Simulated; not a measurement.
# BiAg4As3, r2SCAN: a self-consistent calculation at fixed positions

Program: an electronic-structure code (development build), plane waves with its own PAW datasets. The cell is a known structure type with other elements put in, then strained and with its atoms displaced. It was generated, and needn't be a real material.

## Input

Lengths are in Å, energies in eV and positions fractional. Keys for the starting density, mixing and convergence are left out.

```yaml
crystal:
  lattice:
    - [4.299389, -0.05792, 0.040187]
    - [-0.05792, 4.194955, -0.05393]
    - [0.101657, -0.136423, 10.617909]
  atoms:
    - { symbol: Bi, position: [0.989281, 0.989921, 0.509194] }
    - { symbol: Ag, position: [0.009032, 0.523924, 0.147409] }
    - { symbol: Ag, position: [0.480421, 0.998647, 0.152372] }
    - { symbol: Ag, position: [0.01495, 0.504069, 0.848245] }
    - { symbol: Ag, position: [0.516274, 0.004055, 0.843307] }
    - { symbol: As, position: [0.499004, 0.483977, 0.289488] }
    - { symbol: As, position: [0.500723, 0.506703, 0.724003] }
    - { symbol: As, position: [0.993195, 0.00084, 0.988986] }
kpoints:
  mp_grid: { grid: [4, 4, 2], shift: [0.5, 0.0, 0.0] }
magnetization:
  spin_polarized: false
scf:
  occupations: { method: fermi_dirac }
  lower_state_search: "off"
hamiltonian:
  pseudopotentials: { kind: paw }
  xc: r2scan
basis:
  ecutwfc: 500
```

## Result

- Free energy: -57416.8116 eV per cell, -7177.1014 eV per atom (its zero depends on the PAW datasets)
- Energy extrapolated to zero smearing: -57416.7207 eV per cell
- Valence electrons: 136
- k-points at the start of the run: 16
- Spin: not polarised

Electrons near each atom are the smooth valence density's integral over a sphere (radii in Å: Bi 1.40, Ag 1.40, As 1.40). The spheres may overlap, only waves up to 11 Å⁻¹ are summed, and the values aren't ionic charges.

| Atom | Electrons |
|---|---|
| Bi 1 | 12.53 |
| Ag 2 | 18.13 |
| Ag 3 | 18.16 |
| Ag 4 | 18.27 |
| Ag 5 | 18.29 |
| As 6 | 13.96 |
| As 7 | 14.15 |
| As 8 | 14.20 |

Long-wave Fourier components of the smooth valence density, as its integral over the cell times exp(-iG·r), in electrons:

| h k l | d, Å | Re | Im |
|---|---|---|---|
| 0 0 1 | 10.614 | 36.7 | 2.62 |
| 0 0 2 | 5.307 | -21.1 | 1.82 |
| 1 0 0 | 4.298 | -1.52 | -1.42 |
| 0 1 0 | 4.193 | -1.44 | 2.31 |
| 1 0 1 | 4.009 | 4.85 | -0.58 |
| 1 0 -1 | 3.958 | 9.81 | -2.80 |
| 0 1 -1 | 3.934 | 5.67 | -0.04 |
| 0 1 1 | 3.866 | 6.11 | 1.88 |
| 0 0 3 | 3.538 | -39.2 | 0.03 |
| 1 0 2 | 3.370 | 38.2 | 0.50 |
| 0 1 -2 | 3.331 | 34.2 | 1.75 |
| 1 0 -2 | 3.310 | 42.4 | 2.89 |
| 0 1 2 | 3.250 | 39.1 | -0.90 |
| 1 -1 0 | 3.042 | -12.6 | -0.85 |

This state isn't known to be the ground state.
